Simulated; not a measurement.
# Hf10Bi6, PBEsol: a self-consistent calculation at fixed positions

Program: an electronic-structure code (development build), plane waves with its own PAW datasets. The cell is a known structure type with other elements put in, at an estimated volume. It was generated, and needn't be a real material.

## Input

Lengths are in Å, energies in eV and positions fractional. Keys for the starting density, mixing and convergence are left out.

```yaml
crystal:
  lattice:
    - [4.329862, 7.499536, 0.0]
    - [-4.329862, 7.499536, 0.0]
    - [0.0, 0.0, 6.174486]
  atoms:
    - { symbol: Hf, position: [0.3333, 0.3334, 0.0] }
    - { symbol: Hf, position: [0.6666, 0.6667, 0.5] }
    - { symbol: Hf, position: [0.6667, 0.6666, 0.0] }
    - { symbol: Hf, position: [0.3334, 0.3333, 0.5] }
    - { symbol: Bi, position: [0.61, 0.39, 0.25] }
    - { symbol: Bi, position: [0.61, 0.0, 0.75] }
    - { symbol: Bi, position: [0.0, 0.61, 0.25] }
    - { symbol: Bi, position: [0.39, 0.61, 0.75] }
    - { symbol: Bi, position: [0.39, 0.0, 0.25] }
    - { symbol: Bi, position: [0.0, 0.39, 0.75] }
    - { symbol: Hf, position: [0.25, 0.75, 0.25] }
    - { symbol: Hf, position: [0.25, 0.0, 0.75] }
    - { symbol: Hf, position: [0.0, 0.25, 0.25] }
    - { symbol: Hf, position: [0.75, 0.25, 0.75] }
    - { symbol: Hf, position: [0.75, 0.0, 0.25] }
    - { symbol: Hf, position: [0.0, 0.75, 0.75] }
kpoints:
  mp_grid: { grid: [3, 3, 3], shift: [0.0, 0.0, 0.0] }
magnetization:
  spin_polarized: false
scf:
  occupations: { method: fermi_dirac }
  lower_state_search: "off"
hamiltonian:
  pseudopotentials: { kind: paw }
  xc: pbesol
basis:
  ecutwfc: 420
```

## Result

- Free energy: -229432.4846 eV per cell, -14339.5303 eV per atom (its zero depends on the PAW datasets)
- Energy extrapolated to zero smearing: -229432.2219 eV per cell
- Valence electrons: 350
- k-points at the start of the run: 10
- Spin: not polarised

Electrons near each atom are the smooth valence density's integral over a sphere (radii in Å: Hf 1.40, Bi 1.40). The spheres may overlap, only waves up to 11 Å⁻¹ are summed, and the values aren't ionic charges.

| Atom | Electrons |
|---|---|
| Hf 1 | 23.98 |
| Hf 2 | 23.98 |
| Hf 3 | 23.98 |
| Hf 4 | 23.98 |
| Bi 5 | 13.06 |
| Bi 6 | 13.07 |
| Bi 7 | 13.07 |
| Bi 8 | 13.06 |
| Bi 9 | 13.07 |
| Bi 10 | 13.07 |
| Hf 11 | 23.77 |
| Hf 12 | 23.77 |
| Hf 13 | 23.77 |
| Hf 14 | 23.77 |
| Hf 15 | 23.77 |
| Hf 16 | 23.77 |

Long-wave Fourier components of the smooth valence density, as its integral over the cell times exp(-iG·r), in electrons:

| h k l | d, Å | Re | Im |
|---|---|---|---|
| 0 1 0 | 7.500 | -14.4 | 0.00 |
| 1 0 0 | 7.500 | -14.4 | 0.00 |
| 1 1 0 | 7.500 | -14.4 | 0.00 |
| 0 1 1 | 4.767 | -0.02 | 0.00 |
| 0 1 -1 | 4.767 | -0.02 | 0.00 |
| 1 0 1 | 4.767 | 0.02 | 0.00 |
| 1 0 -1 | 4.767 | 0.02 | 0.00 |
| 1 -1 0 | 4.330 | 13.3 | 0.00 |
| 1 2 0 | 4.330 | 13.3 | 0.00 |
| 2 1 0 | 4.330 | 13.3 | 0.00 |
| 0 2 0 | 3.750 | -52.1 | 0.00 |
| 2 0 0 | 3.750 | -52.1 | 0.00 |
| 2 2 0 | 3.750 | -52.2 | 0.00 |
| 1 -1 1 | 3.545 | 34.6 | 0.00 |

This state isn't known to be the ground state.
